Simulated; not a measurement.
# Cl6Rb2V2, r2SCAN: a self-consistent calculation at fixed positions

Program: an electronic-structure code (development build), plane waves with its own PAW datasets. The cell is a known structure type with other elements put in, then strained and with its atoms displaced. It was generated, and needn't be a real material.

## Input

Lengths are in Å, energies in eV and positions fractional. Keys for the starting density, mixing and convergence are left out.

```yaml
crystal:
  lattice:
    - [3.565869, 6.186908, -0.004092]
    - [-3.518249, 6.159414, 0.013508]
    - [-0.014683, 0.004536, 5.927492]
  atoms:
    - { symbol: Cl, position: [0.171603, 0.141515, 0.229797] }
    - { symbol: Cl, position: [0.834869, 0.306652, 0.755649] }
    - { symbol: Cl, position: [0.699352, 0.175364, 0.24675] }
    - { symbol: Cl, position: [0.816679, 0.869483, 0.760988] }
    - { symbol: Cl, position: [0.14141, 0.683481, 0.24826] }
    - { symbol: Cl, position: [0.329581, 0.836384, 0.776742] }
    - { symbol: Rb, position: [0.656414, 0.69135, 0.270627] }
    - { symbol: Rb, position: [0.34311, 0.315181, 0.763991] }
    - { symbol: V, position: [0.01218, 0.988933, 0.003318] }
    - { symbol: V, position: [0.978878, 0.015459, 0.483683] }
kpoints:
  mp_grid: { grid: [3, 3, 3], shift: [0.5, 0.0, 0.5] }
magnetization:
  spin_polarized: false
scf:
  occupations: { method: fermi_dirac }
  lower_state_search: "off"
hamiltonian:
  pseudopotentials: { kind: paw }
  xc: r2scan
basis:
  ecutwfc: 500
```

## Result

- Free energy: -18906.7369 eV per cell, -1890.6737 eV per atom (its zero depends on the PAW datasets)
- Energy extrapolated to zero smearing: -18906.4651 eV per cell
- Valence electrons: 86
- k-points at the start of the run: 14
- Spin: not polarised

Electrons near each atom are the smooth valence density's integral over a sphere (radii in Å: Cl 1.28, Rb 1.40, V 1.40). The spheres may overlap, only waves up to 11 Å⁻¹ are summed, and the values aren't ionic charges.

| Atom | Electrons |
|---|---|
| Cl 1 | 6.31 |
| Cl 2 | 6.30 |
| Cl 3 | 6.37 |
| Cl 4 | 6.29 |
| Cl 5 | 6.30 |
| Cl 6 | 6.27 |
| Rb 7 | 7.44 |
| Rb 8 | 7.44 |
| V 9 | 12.30 |
| V 10 | 12.18 |

Long-wave Fourier components of the smooth valence density, as its integral over the cell times exp(-iG·r), in electrons:

| h k l | d, Å | Re | Im |
|---|---|---|---|
| 1 1 0 | 6.173 | 23.9 | 0.20 |
| 1 0 0 | 6.165 | 22.1 | 1.76 |
| 0 1 0 | 6.124 | 26.4 | -0.81 |
| 0 0 1 | 5.927 | 2.33 | -1.40 |
| 1 0 -1 | 4.280 | -1.31 | -0.93 |
| 1 1 1 | 4.279 | -2.09 | -1.71 |
| 1 1 -1 | 4.272 | 3.00 | 0.90 |
| 0 1 1 | 4.270 | 4.85 | 0.15 |
| 1 0 1 | 4.265 | 2.05 | -7.00 |
| 0 1 -1 | 4.248 | -2.48 | 1.43 |
| 2 1 0 | 3.571 | 20.0 | 3.67 |
| 1 2 0 | 3.546 | 20.0 | -2.67 |
| 1 -1 0 | 3.542 | 19.2 | 1.71 |
| 2 2 0 | 3.087 | 3.97 | 0.46 |

This state isn't known to be the ground state.
